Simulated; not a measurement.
# O10V4Li2, r2SCAN: a self-consistent calculation at fixed positions

Program: an electronic-structure code (development build), plane waves with its own PAW datasets. The cell is strained, with displaced atoms. It was generated, and needn't be a real material.

## Input

Lengths are in Å, energies in eV and positions fractional. Keys for the starting density, mixing and convergence are left out.

```yaml
crystal:
  lattice:
    - [-11.25502997, 0.15220308, 0.00765801]
    - [0.06582504, -5.03439034, 1.94733955]
    - [-0.06827851, 4.98768567, 1.81889587]
  atoms:
    - { symbol: O, position: [0.87235629, 0.94743871, 0.03965662] }
    - { symbol: O, position: [0.12945794, 0.05384242, 0.95962442] }
    - { symbol: O, position: [0.37237548, 0.03793363, 0.94323544] }
    - { symbol: O, position: [0.62716383, 0.95736915, 0.04496988] }
    - { symbol: V, position: [0.59842118, 0.79574127, 0.21157409] }
    - { symbol: V, position: [0.40177204, 0.21181646, 0.79921457] }
    - { symbol: V, position: [0.10100249, 0.20616376, 0.79360548] }
    - { symbol: V, position: [0.90044171, 0.78911749, 0.20043405] }
    - { symbol: O, position: [0.92544527, 0.23684633, 0.76224863] }
    - { symbol: O, position: [0.07557244, 0.76811155, 0.24635035] }
    - { symbol: O, position: [0.42682318, 0.76268247, 0.23911528] }
    - { symbol: O, position: [0.57194592, 0.21878361, 0.74804878] }
    - { symbol: Li, position: [0.24907185, 0.89874022, 0.11346118] }
    - { symbol: Li, position: [0.74946815, 0.10695017, 0.88878012] }
    - { symbol: O, position: [0.74838515, 0.69994282, 0.27506332] }
    - { symbol: O, position: [0.25017752, 0.2803076, 0.7087855] }
kpoints:
  mp_grid: { grid: [2, 5, 5], shift: [0.5, 0.5, 0.0] }
magnetization:
  spin_polarized: false
scf:
  occupations: { method: fermi_dirac }
  lower_state_search: "off"
hamiltonian:
  pseudopotentials: { kind: paw }
  xc: r2scan
basis:
  ecutwfc: 500
```

## Result

- Free energy: -17778.0270 eV per cell, -1111.1267 eV per atom (its zero depends on the PAW datasets)
- Energy extrapolated to zero smearing: -17777.9428 eV per cell
- Valence electrons: 118
- k-points at the start of the run: 25
- Spin: not polarised

Electrons near each atom are the smooth valence density's integral over a sphere (radii in Å: O 0.95, V 1.40, Li 1.40). The spheres may overlap, only waves up to 11 Å⁻¹ are summed, and the values aren't ionic charges.

| Atom | Electrons |
|---|---|
| O 1 | 5.68 |
| O 2 | 5.69 |
| O 3 | 5.71 |
| O 4 | 5.66 |
| V 5 | 13.58 |
| V 6 | 13.75 |
| V 7 | 13.70 |
| V 8 | 13.58 |
| O 9 | 5.73 |
| O 10 | 5.74 |
| O 11 | 5.75 |
| O 12 | 5.76 |
| Li 13 | 2.97 |
| Li 14 | 2.98 |
| O 15 | 5.74 |
| O 16 | 5.75 |

Long-wave Fourier components of the smooth valence density, as its integral over the cell times exp(-iG·r), in electrons:

| h k l | d, Å | Re | Im |
|---|---|---|---|
| 1 0 0 | 11.252 | -0.38 | -0.20 |
| 2 0 0 | 5.626 | 10.4 | -0.21 |
| 0 1 -1 | 5.008 | -48.1 | -0.82 |
| 1 -1 1 | 4.622 | 10.5 | -0.25 |
| 1 1 -1 | 4.531 | -9.99 | 0.66 |
| 2 -1 1 | 3.792 | -13.9 | 0.08 |
| 3 0 0 | 3.751 | -1.12 | 0.19 |
| 2 1 -1 | 3.692 | -14.8 | 0.17 |
| 0 1 0 | 3.554 | 31.3 | -0.08 |
| 0 0 1 | 3.496 | 30.5 | 0.17 |
| 1 -1 0 | 3.397 | 21.6 | -0.42 |
| 1 1 0 | 3.382 | -22.8 | -0.48 |
| 1 0 1 | 3.349 | 22.2 | 0.25 |
| 1 0 -1 | 3.328 | -21.2 | 0.38 |

This state isn't known to be the ground state.
